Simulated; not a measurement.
# B4Ru6Er2, r2SCAN: a self-consistent calculation at fixed positions

Program: an electronic-structure code (development build), plane waves with its own PAW datasets. The cell is a slab in vacuum. It was generated, and needn't be a real material.

## Input

Lengths are in Å, energies in eV and positions fractional. Keys for the starting density, mixing and convergence are left out.

```yaml
crystal:
  lattice:
    - [5.710016, 0.0, 0.0]
    - [2.653533, 4.9725, 0.0]
    - [0.0, 0.0, 21.61323684]
  atoms:
    - { symbol: B, position: [0.333296, 0.340664, 0.39402147] }
    - { symbol: B, position: [0.324062, 0.329335, 0.53495348] }
    - { symbol: B, position: [0.667661, 0.678209, 0.39327751] }
    - { symbol: B, position: [0.658846, 0.66196, 0.53227641] }
    - { symbol: Ru, position: [0.486549, 0.499494, 0.45993239] }
    - { symbol: Ru, position: [0.482587, 0.478633, 0.60152569] }
    - { symbol: Ru, position: [0.488525, 0.007057, 0.46497909] }
    - { symbol: Ru, position: [0.472125, 0.992976, 0.60562976] }
    - { symbol: Ru, position: [0.001057, 0.494471, 0.46222298] }
    - { symbol: Ru, position: [0.984206, 0.485078, 0.60672249] }
    - { symbol: Er, position: [0.000225, 0.000146, 0.39539263] }
    - { symbol: Er, position: [0.989319, 0.977409, 0.53707077] }
kpoints:
  mp_grid: { grid: [4, 4, 1], shift: [0.5, 0.0, 0.0] }
magnetization:
  spin_polarized: false
scf:
  occupations: { method: fermi_dirac }
  lower_state_search: standard
hamiltonian:
  pseudopotentials: { kind: paw }
  xc: r2scan
efield:
  axis: 3
  dipole_correction: true
  amplitude: -0.05
basis:
  ecutwfc: 500
```

## Result

- Free energy: -60157.3593 eV per cell, -5013.1133 eV per atom (its zero depends on the PAW datasets)
- Energy extrapolated to zero smearing: -60156.8050 eV per cell
- Valence electrons: 152
- k-points at the start of the run: 8
- Spin: not polarised

Electrons near each atom are the smooth valence density's integral over a sphere (radii in Å: B 1.15, Ru 1.40, Er 1.40). The spheres may overlap, only waves up to 11 Å⁻¹ are summed, and the values aren't ionic charges.

| Atom | Electrons |
|---|---|
| B 1 | 2.58 |
| B 2 | 2.99 |
| B 3 | 2.44 |
| B 4 | 2.82 |
| Ru 5 | 15.33 |
| Ru 6 | 15.06 |
| Ru 7 | 15.28 |
| Ru 8 | 14.95 |
| Ru 9 | 15.25 |
| Ru 10 | 14.92 |
| Er 11 | 19.87 |
| Er 12 | 19.88 |

Long-wave Fourier components of the smooth valence density, as its integral over the cell times exp(-iG·r), in electrons:

| h k l | d, Å | Re | Im |
|---|---|---|---|
| 0 0 1 | 21.613 | -133 | 7.25 |
| 0 0 2 | 10.807 | 83.4 | -9.41 |
| 0 0 3 | 7.204 | -25.8 | 4.40 |
| 0 0 4 | 5.403 | -17.8 | 5.83 |
| 1 0 0 | 5.038 | 6.17 | -3.51 |
| 0 1 0 | 4.973 | 5.89 | -0.83 |
| 1 0 1 | 4.906 | -4.60 | -7.44 |
| 1 0 -1 | 4.906 | -6.02 | 13.4 |
| 1 1 0 | 4.864 | 5.59 | 1.99 |
| 0 1 1 | 4.846 | -4.54 | -9.71 |
| 0 1 -1 | 4.846 | -5.97 | 10.5 |
| 1 1 1 | 4.746 | -4.48 | -13.7 |
| 1 1 -1 | 4.746 | -5.86 | 8.99 |
| 1 0 2 | 4.566 | 2.21 | 12.5 |

This state isn't known to be the ground state.
